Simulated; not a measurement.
# FeF3Cs, r2SCAN: a self-consistent calculation at fixed positions

Program: an electronic-structure code (development build), plane waves with its own PAW datasets. The cell is a known structure type with other elements put in, at an estimated volume. It was generated, and needn't be a real material.

## Input

Lengths are in Å, energies in eV and positions fractional. Keys for the starting density, mixing and convergence are left out.

```yaml
crystal:
  lattice:
    - [4.12761083, 0.0, 0.0]
    - [0.0, 4.12761083, 0.0]
    - [0.0, 0.0, 4.12761083]
  atoms:
    - { symbol: Fe, position: [0.0, 0.0, 0.0], spin: 4.0 }
    - { symbol: F, position: [0.5, 0.0, 0.0] }
    - { symbol: F, position: [0.0, 0.5, 0.0] }
    - { symbol: F, position: [0.0, 0.0, 0.5] }
    - { symbol: Cs, position: [0.5, 0.5, 0.5] }
kpoints:
  mp_grid: { grid: [4, 4, 4], shift: [0.5, 0.5, 0.5] }
magnetization:
  spin_polarized: true
scf:
  occupations: { method: fermi_dirac }
hamiltonian:
  pseudopotentials: { kind: paw }
  xc: r2scan
basis:
  ecutwfc: 500
```

## Result

- Free energy: -12605.2728 eV per cell, -2521.0546 eV per atom (its zero depends on the PAW datasets)
- Energy extrapolated to zero smearing: -12605.2649 eV per cell
- Valence electrons: 46
- k-points at the start of the run: 32 (the crystal's symmetry wasn't imposed)
- Spin: collinear
- Total spin moment of the cell: about 4.0 μB

Electrons near each atom are the smooth valence density's integral over a sphere (radii in Å: Fe 1.40, F 0.96, Cs 1.40). The spheres may overlap, only waves up to 11 Å⁻¹ are summed, and the values aren't ionic charges. The spin moments are the program's own, from other spheres that don't overlap.

| Atom | Electrons | Spin moment, μB |
|---|---|---|
| Fe 1 | 15.40 | 3.47 |
| F 2 | 6.77 | 0.08 |
| F 3 | 6.77 | 0.08 |
| F 4 | 6.77 | 0.06 |
| Cs 5 | 6.78 | 0.00 |

Long-wave Fourier components of the smooth valence density, as its integral over the cell times exp(-iG·r), in electrons:

| h k l | d, Å | Re | Im |
|---|---|---|---|
| 0 0 1 | 4.128 | 14.2 | 0.00 |
| 0 1 0 | 4.128 | 14.3 | 0.00 |
| 1 0 0 | 4.128 | 14.3 | 0.00 |
| 0 1 1 | 2.919 | 8.49 | 0.00 |
| 0 1 -1 | 2.919 | 8.49 | 0.00 |
| 1 0 1 | 2.919 | 8.49 | 0.00 |
| 1 0 -1 | 2.919 | 8.49 | 0.00 |
| 1 1 0 | 2.919 | 8.63 | 0.00 |
| 1 -1 0 | 2.919 | 8.44 | 0.00 |
| 1 1 1 | 2.383 | -5.92 | 0.00 |
| 1 1 -1 | 2.383 | -5.92 | 0.00 |
| 1 -1 1 | 2.383 | -6.04 | 0.00 |
| 1 -1 -1 | 2.383 | -6.04 | 0.00 |
| 0 0 2 | 2.064 | 21.9 | 0.00 |

This state isn't known to be the ground state.
